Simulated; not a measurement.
# S16Mg4Sc8, RPBE: a self-consistent calculation at fixed positions

Program: an electronic-structure code (development build), plane waves with its own PAW datasets. The cell is disordered. It was generated, and needn't be a real material.

## Input

Lengths are in Å, energies in eV and positions fractional. Keys for the starting density, mixing and convergence are left out.

```yaml
crystal:
  lattice:
    - [8.94909, 0.434055, -0.58712]
    - [2.651805, 8.780407, 1.772003]
    - [0.164094, 0.634225, 8.377462]
  atoms:
    - { symbol: S, position: [0.330004, 0.415727, 0.964976] }
    - { symbol: S, position: [0.259169, 0.771086, 0.488568] }
    - { symbol: S, position: [0.221364, 0.844986, 0.959527] }
    - { symbol: S, position: [0.500345, 0.494585, 0.527007] }
    - { symbol: S, position: [0.648564, 0.601531, 0.866334] }
    - { symbol: S, position: [0.666721, 0.233007, 0.225933] }
    - { symbol: S, position: [0.359374, 0.667649, 0.794599] }
    - { symbol: S, position: [0.240499, 0.399629, 0.246181] }
    - { symbol: S, position: [0.119224, 0.05449, 0.33116] }
    - { symbol: S, position: [0.066905, 0.659279, 0.031139] }
    - { symbol: S, position: [0.862149, 0.657248, 0.398807] }
    - { symbol: S, position: [0.129035, 0.646407, 0.327713] }
    - { symbol: S, position: [0.82736, 0.470272, 0.689337] }
    - { symbol: S, position: [0.390383, 0.577388, 0.137129] }
    - { symbol: S, position: [0.393285, 0.199733, 0.724852] }
    - { symbol: S, position: [0.673177, 0.224978, 0.525974] }
    - { symbol: Mg, position: [0.846369, 0.952857, 0.456461] }
    - { symbol: Mg, position: [0.386095, 0.104959, 0.21642] }
    - { symbol: Mg, position: [0.921208, 0.436281, 0.081901] }
    - { symbol: Mg, position: [0.271551, 0.987157, 0.650292] }
    - { symbol: Sc, position: [0.719133, 0.933792, 0.794687] }
    - { symbol: Sc, position: [0.020805, 0.319334, 0.471421] }
    - { symbol: Sc, position: [0.571271, 0.79972, 0.517677] }
    - { symbol: Sc, position: [0.597188, 0.760678, 0.134655] }
    - { symbol: Sc, position: [0.067232, 0.618862, 0.697829] }
    - { symbol: Sc, position: [0.111649, 0.203833, 0.888833] }
    - { symbol: Sc, position: [0.644386, 0.285962, 0.865225] }
    - { symbol: Sc, position: [0.936715, 0.96136, 0.104763] }
kpoints:
  mp_grid: { grid: [2, 2, 3], shift: [0.0, 0.0, 0.5] }
magnetization:
  spin_polarized: false
scf:
  occupations: { method: fermi_dirac, width: 0.0248 }
  lower_state_search: "off"
hamiltonian:
  pseudopotentials: { kind: paw }
  xc: rpbe
basis:
  ecutwfc: 420
```

## Result

- Free energy: -39317.7472 eV per cell, -1404.2053 eV per atom (its zero depends on the PAW datasets)
- Energy extrapolated to zero smearing: -39317.7187 eV per cell
- Valence electrons: 224
- k-points at the start of the run: 8
- Spin: not polarised

Electrons near each atom are the smooth valence density's integral over a sphere (radii in Å: S 1.32, Mg 1.40, Sc 1.40). The spheres may overlap, only waves up to 11 Å⁻¹ are summed, and the values aren't ionic charges.

| Atom | Electrons |
|---|---|
| S 1 | 5.20 |
| S 2 | 5.22 |
| S 3 | 5.23 |
| S 4 | 5.06 |
| S 5 | 5.26 |
| S 6 | 5.14 |
| S 7 | 5.23 |
| S 8 | 5.27 |
| S 9 | 5.24 |
| S 10 | 5.27 |
| S 11 | 5.26 |
| S 12 | 5.22 |
| S 13 | 5.23 |
| S 14 | 5.16 |
| S 15 | 5.12 |
| S 16 | 5.14 |
| Mg 17 | 8.84 |
| Mg 18 | 8.75 |
| Mg 19 | 8.74 |
| Mg 20 | 8.86 |
| Sc 21 | 9.28 |
| Sc 22 | 9.27 |
| Sc 23 | 9.31 |
| Sc 24 | 9.23 |
| Sc 25 | 9.27 |
| Sc 26 | 9.28 |
| Sc 27 | 9.24 |
| Sc 28 | 9.29 |

Long-wave Fourier components of the smooth valence density, as its integral over the cell times exp(-iG·r), in electrons:

| h k l | d, Å | Re | Im |
|---|---|---|---|
| 0 1 0 | 8.471 | 0.03 | 7.11 |
| 1 0 0 | 8.438 | 7.05 | -2.30 |
| 0 0 1 | 8.024 | 1.12 | 4.91 |
| 1 1 0 | 7.356 | -5.47 | -1.14 |
| 0 1 1 | 6.932 | -8.23 | -10.2 |
| 1 0 -1 | 6.261 | 1.71 | 4.40 |
| 1 1 1 | 5.830 | 9.27 | 7.07 |
| 1 0 1 | 5.452 | -2.59 | -9.51 |
| 1 -1 0 | 5.165 | -3.05 | 6.31 |
| 0 1 -1 | 5.122 | -9.62 | -4.37 |
| 1 1 -1 | 5.090 | 0.89 | 0.64 |
| 1 -1 -1 | 4.982 | -1.06 | 6.02 |
| 1 2 0 | 4.438 | -2.57 | 1.88 |
| 2 1 0 | 4.423 | -16.3 | 3.81 |

This state isn't known to be the ground state.
